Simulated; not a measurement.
# TiO3La, r2SCAN: a self-consistent calculation at fixed positions

Program: an electronic-structure code (development build), plane waves with its own PAW datasets. The cell is a known structure type with other elements put in, at an estimated volume. It was generated, and needn't be a real material.

## Input

Lengths are in Å, energies in eV and positions fractional. Keys for the starting density, mixing and convergence are left out.

```yaml
crystal:
  lattice:
    - [4.0983784, 0.0, 0.0]
    - [0.0, 4.0983784, 0.0]
    - [0.0, 0.0, 4.0983784]
  atoms:
    - { symbol: Ti, position: [0.0, 0.0, 0.0], spin: 1.0 }
    - { symbol: O, position: [0.5, 0.0, 0.0] }
    - { symbol: O, position: [0.0, 0.5, 0.0] }
    - { symbol: O, position: [0.0, 0.0, 0.5] }
    - { symbol: La, position: [0.5, 0.5, 0.5] }
kpoints:
  mp_grid: { grid: [5, 5, 5], shift: [0.0, 0.0, 0.0] }
magnetization:
  spin_polarized: true
scf:
  occupations: { method: fermi_dirac, width: 0.0195 }
hamiltonian:
  pseudopotentials: { kind: paw }
  xc: r2scan
basis:
  ecutwfc: 500
```

## Result

- Free energy: -10483.9031 eV per cell, -2096.7806 eV per atom (its zero depends on the PAW datasets)
- Energy extrapolated to zero smearing: -10483.9015 eV per cell
- Valence electrons: 41
- k-points at the start of the run: 10
- Spin: collinear
- Total spin moment of the cell: about 1.0 μB

Electrons near each atom are the smooth valence density's integral over a sphere (radii in Å: Ti 1.40, O 0.95, La 1.40). The spheres may overlap, only waves up to 11 Å⁻¹ are summed, and the values aren't ionic charges. The spin moments are the program's own, from other spheres that don't overlap.

| Atom | Electrons | Spin moment, μB |
|---|---|---|
| Ti 1 | 11.46 | 0.57 |
| O 2 | 5.70 | -0.01 |
| O 3 | 5.70 | -0.01 |
| O 4 | 5.70 | -0.01 |
| La 5 | 7.99 | 0.13 |

Long-wave Fourier components of the smooth valence density, as its integral over the cell times exp(-iG·r), in electrons:

| h k l | d, Å | Re | Im |
|---|---|---|---|
| 0 0 1 | 4.098 | 8.09 | 0.00 |
| 0 1 0 | 4.098 | 8.09 | 0.00 |
| 1 0 0 | 4.098 | 8.09 | 0.00 |
| 0 1 1 | 2.898 | 6.32 | 0.00 |
| 0 1 -1 | 2.898 | 6.32 | 0.00 |
| 1 0 1 | 2.898 | 6.32 | 0.00 |
| 1 0 -1 | 2.898 | 6.32 | 0.00 |
| 1 1 0 | 2.898 | 6.32 | 0.00 |
| 1 -1 0 | 2.898 | 6.32 | 0.00 |
| 1 1 1 | 2.366 | -7.82 | 0.00 |
| 1 1 -1 | 2.366 | -7.82 | 0.00 |
| 1 -1 1 | 2.366 | -7.82 | 0.00 |
| 1 -1 -1 | 2.366 | -7.82 | 0.00 |
| 0 0 2 | 2.049 | 15.9 | 0.00 |

This state isn't known to be the ground state.
